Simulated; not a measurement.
# YKTe2, BLYP: a self-consistent calculation at fixed positions

Program: an electronic-structure code (development build), plane waves with its own PAW datasets. The cell is a known structure type with other elements put in, then strained and with its atoms displaced. It was generated, and needn't be a real material.

## Input

Lengths are in Å, energies in eV and positions fractional. Keys for the starting density, mixing and convergence are left out.

```yaml
crystal:
  lattice:
    - [4.336363, 0.030014, 0.033366]
    - [-2.142189, 3.787636, -0.023232]
    - [0.043193, -2.548809, 7.89711]
  atoms:
    - { symbol: "Y", position: [0.49349, 0.998055, 0.50143] }
    - { symbol: K, position: [0.982868, 0.995736, 0.99363] }
    - { symbol: Te, position: [0.221878, 0.468728, 0.700977] }
    - { symbol: Te, position: [0.771883, 0.523268, 0.293302] }
kpoints:
  mp_grid: { grid: [5, 5, 3], shift: [0.5, 0.0, 0.5] }
magnetization:
  spin_polarized: false
scf:
  occupations: { method: gaussian, width: 0.042 }
  lower_state_search: "off"
hamiltonian:
  pseudopotentials: { kind: paw }
  xc: blyp
basis:
  ecutwfc: 420
```

## Result

- Free energy: -19404.6968 eV per cell, -4851.1742 eV per atom (its zero depends on the PAW datasets)
- Energy extrapolated to zero smearing: -19404.6968 eV per cell
- Valence electrons: 52
- k-points at the start of the run: 38
- Spin: not polarised

Electrons near each atom are the smooth valence density's integral over a sphere (radii in Å: Y 1.40, K 1.40, Te 1.40). The spheres may overlap, only waves up to 11 Å⁻¹ are summed, and the values aren't ionic charges.

| Atom | Electrons |
|---|---|
| Y 1 | 8.89 |
| K 2 | 7.86 |
| Te 3 | 14.35 |
| Te 4 | 14.33 |

Long-wave Fourier components of the smooth valence density, as its integral over the cell times exp(-iG·r), in electrons:

| h k l | d, Å | Re | Im |
|---|---|---|---|
| 0 0 1 | 7.892 | -9.96 | 0.24 |
| 0 0 2 | 3.946 | -6.51 | -0.32 |
| 0 1 -1 | 3.756 | 2.16 | -0.20 |
| 1 0 0 | 3.748 | 2.99 | 0.44 |
| 1 -1 0 | 3.690 | -0.18 | 0.30 |
| 0 1 0 | 3.616 | -9.49 | -0.31 |
| 1 0 -1 | 3.597 | -9.60 | 0.67 |
| 1 -1 1 | 3.586 | -8.97 | 0.57 |
| 1 0 1 | 3.208 | 29.0 | 1.65 |
| 0 1 -2 | 3.204 | 29.3 | -0.32 |
| 1 -1 -1 | 3.143 | 29.5 | -0.02 |
| 0 1 1 | 2.960 | 8.14 | 0.67 |
| 1 -1 2 | 2.959 | 9.78 | 1.04 |
| 1 0 -2 | 2.942 | 7.48 | -0.29 |

This state isn't known to be the ground state.
